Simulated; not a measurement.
# Co5Br10, r2SCAN: a self-consistent calculation at fixed positions

Program: an electronic-structure code (development build), plane waves with its own PAW datasets. The cell is a slab in vacuum. It was generated, and needn't be a real material.

## Input

Lengths are in Å, energies in eV and positions fractional. Keys for the starting density, mixing and convergence are left out.

```yaml
crystal:
  lattice:
    - [12.673405, 0.0, 0.0]
    - [0.571065, -3.544126, 0.0]
    - [0.0, 0.0, 24.0679774]
  atoms:
    - { symbol: Co, position: [0.095359, 0.019717, 0.35316636] }
    - { symbol: Co, position: [0.553947, 0.679573, 0.4186044] }
    - { symbol: Co, position: [0.037809, 0.516162, 0.49498502] }
    - { symbol: Co, position: [0.500518, 0.214785, 0.55319679] }
    - { symbol: Co, position: [0.993904, 0.976403, 0.61942468] }
    - { symbol: Br, position: [0.703883, 0.14701, 0.4071567] }
    - { symbol: Br, position: [0.139142, 0.854793, 0.46112707] }
    - { symbol: Br, position: [0.669985, 0.621174, 0.52952411] }
    - { symbol: Br, position: [0.121419, 0.417414, 0.57918652] }
    - { symbol: Br, position: [0.585041, 0.092209, 0.64683364] }
    - { symbol: Br, position: [0.941277, 0.511206, 0.37881885] }
    - { symbol: Br, position: [0.440535, 0.192967, 0.44795323] }
    - { symbol: Br, position: [0.87539, 0.074119, 0.51028363] }
    - { symbol: Br, position: [0.377453, 0.840175, 0.57045968] }
    - { symbol: Br, position: [0.83443, 0.488236, 0.63655223] }
kpoints:
  mp_grid: { grid: [2, 5, 1], shift: [0.5, 0.0, 0.0] }
magnetization:
  spin_polarized: false
scf:
  occupations: { method: fermi_dirac, width: 0.1406 }
  lower_state_search: "off"
hamiltonian:
  pseudopotentials: { kind: paw }
  xc: r2scan
efield:
  axis: 3
  dipole_correction: true
  amplitude: 0.173
basis:
  ecutwfc: 500
```

## Result

- Free energy: -53581.3807 eV per cell, -3572.0920 eV per atom (its zero depends on the PAW datasets)
- Energy extrapolated to zero smearing: -53580.7449 eV per cell
- Valence electrons: 155
- k-points at the start of the run: 5
- Spin: not polarised

Electrons near each atom are the smooth valence density's integral over a sphere (radii in Å: Co 1.39, Br 1.40). The spheres may overlap, only waves up to 11 Å⁻¹ are summed, and the values aren't ionic charges.

| Atom | Electrons |
|---|---|
| Co 1 | 15.92 |
| Co 2 | 16.29 |
| Co 3 | 16.71 |
| Co 4 | 16.30 |
| Co 5 | 15.96 |
| Br 6 | 6.04 |
| Br 7 | 6.36 |
| Br 8 | 5.96 |
| Br 9 | 6.17 |
| Br 10 | 5.94 |
| Br 11 | 6.02 |
| Br 12 | 6.19 |
| Br 13 | 6.00 |
| Br 14 | 6.16 |
| Br 15 | 5.98 |

Long-wave Fourier components of the smooth valence density, as the integral over the cell of the density times exp(-iG·r), in electrons:

| h k l | d, Å | Re | Im |
|---|---|---|---|
| 0 0 1 | 24.068 | -129 | 1.03 |
| 1 0 0 | 12.512 | 15.7 | 4.87 |
| 0 0 2 | 12.034 | 66.7 | -2.61 |
| 1 0 1 | 11.101 | -14.8 | -5.94 |
| 1 0 -1 | 11.101 | -2.19 | -1.31 |
| 1 0 2 | 8.673 | -1.75 | 0.31 |
| 1 0 -2 | 8.673 | -11.6 | 0.96 |
| 0 0 3 | 8.023 | -5.29 | 4.65 |
| 1 0 3 | 6.754 | 20.1 | 8.88 |
| 1 0 -3 | 6.754 | 12.0 | -3.72 |
| 2 0 0 | 6.256 | 62.8 | -30.3 |
| 2 0 1 | 6.055 | -68.6 | 26.9 |
| 2 0 -1 | 6.055 | -37.5 | 20.6 |
| 0 0 4 | 6.017 | -25.7 | -6.20 |

This state isn't known to be the ground state. Spin polarisation was switched off, and a magnetic state may lie much lower.
